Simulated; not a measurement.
# Mo6NaSe8, a composed functional: a self-consistent calculation at fixed positions

Program: an electronic-structure code (development build), plane waves with its own PAW datasets. The cell is a slab in vacuum. It was generated, and needn't be a real material.

## Input

Lengths are in Å, energies in eV and positions fractional. Keys for the starting density, mixing and convergence are left out.

```yaml
crystal:
  lattice:
    - [9.59585, 0.0, 0.0]
    - [0.117779, -7.075496, 0.0]
    - [0.0, 0.0, 21.39007637]
  atoms:
    - { symbol: Mo, position: [0.042503, 0.525042, 0.46426805] }
    - { symbol: Mo, position: [0.307151, 0.393276, 0.49754333] }
    - { symbol: Mo, position: [0.069804, 0.211398, 0.53945989] }
    - { symbol: Mo, position: [0.735358, 0.423526, 0.39738054] }
    - { symbol: Mo, position: [0.995172, 0.56084, 0.60261947] }
    - { symbol: Mo, position: [0.207029, 0.761117, 0.55372277] }
    - { symbol: Na, position: [0.646316, 0.980622, 0.54297392] }
    - { symbol: Se, position: [0.814792, 0.349513, 0.50732782] }
    - { symbol: Se, position: [0.286832, 0.732863, 0.4398408] }
    - { symbol: Se, position: [0.331377, 0.081289, 0.57312005] }
    - { symbol: Se, position: [0.451803, 0.600832, 0.57088372] }
    - { symbol: Se, position: [0.511355, 0.223247, 0.43192135] }
    - { symbol: Se, position: [0.958875, 0.859523, 0.5154626] }
    - { symbol: Se, position: [0.169435, 0.207127, 0.42058731] }
    - { symbol: Se, position: [0.639624, 0.740328, 0.44390784] }
kpoints:
  mp_grid: { grid: [2, 3, 1], shift: [0.5, 0.5, 0.0] }
magnetization:
  spin_polarized: false
scf:
  occupations: { method: fermi_dirac }
  lower_state_search: "off"
hamiltonian:
  pseudopotentials: { kind: paw }
  xc:
    exchange: { pbe: { weight: 1.0, kappa: 0.738, mu: 0.2092 } }
    correlation: { pbe: { weight: 1.0, beta: 0.0774 } }
efield:
  axis: 3
  dipole_correction: true
  amplitude: -0.266
basis:
  ecutwfc: 420
```

## Result

- Free energy: -74826.9344 eV per cell, -4988.4623 eV per atom (its zero depends on the PAW datasets)
- Energy extrapolated to zero smearing: -74826.6339 eV per cell
- Valence electrons: 221
- k-points at the start of the run: 3
- Spin: not polarised

Electrons near each atom are the smooth valence density's integral over a sphere (radii in Å: Mo 1.40, Na 1.40, Se 1.40). The spheres may overlap, only waves up to 11 Å⁻¹ are summed, and the values aren't ionic charges.

| Atom | Electrons |
|---|---|
| Mo 1 | 12.43 |
| Mo 2 | 12.54 |
| Mo 3 | 12.41 |
| Mo 4 | 12.29 |
| Mo 5 | 12.33 |
| Mo 6 | 12.53 |
| Na 7 | 8.22 |
| Se 8 | 15.01 |
| Se 9 | 14.91 |
| Se 10 | 14.98 |
| Se 11 | 14.94 |
| Se 12 | 14.85 |
| Se 13 | 15.01 |
| Se 14 | 14.97 |
| Se 15 | 14.77 |

Long-wave Fourier components of the smooth valence density, as its integral over the cell times exp(-iG·r), in electrons:

| h k l | d, Å | Re | Im |
|---|---|---|---|
| 0 0 1 | 21.390 | -203 | -2.21 |
| 0 0 2 | 10.695 | 153 | 3.57 |
| 1 0 0 | 9.595 | 7.35 | -29.4 |
| 1 0 1 | 8.754 | 2.04 | 35.0 |
| 1 0 -1 | 8.754 | -17.3 | 19.3 |
| 1 0 2 | 7.142 | -6.55 | -33.5 |
| 1 0 -2 | 7.142 | 24.4 | -7.73 |
| 0 0 3 | 7.130 | -88.9 | -3.39 |
| 0 1 0 | 7.075 | -26.6 | -3.81 |
| 0 1 1 | 6.718 | 12.3 | 7.62 |
| 0 1 -1 | 6.718 | 33.2 | -1.59 |
| 0 1 2 | 5.901 | 3.22 | -10.2 |
| 0 1 -2 | 5.901 | -29.6 | 7.97 |
| 1 1 0 | 5.740 | -8.52 | -11.8 |

This state isn't known to be the ground state.
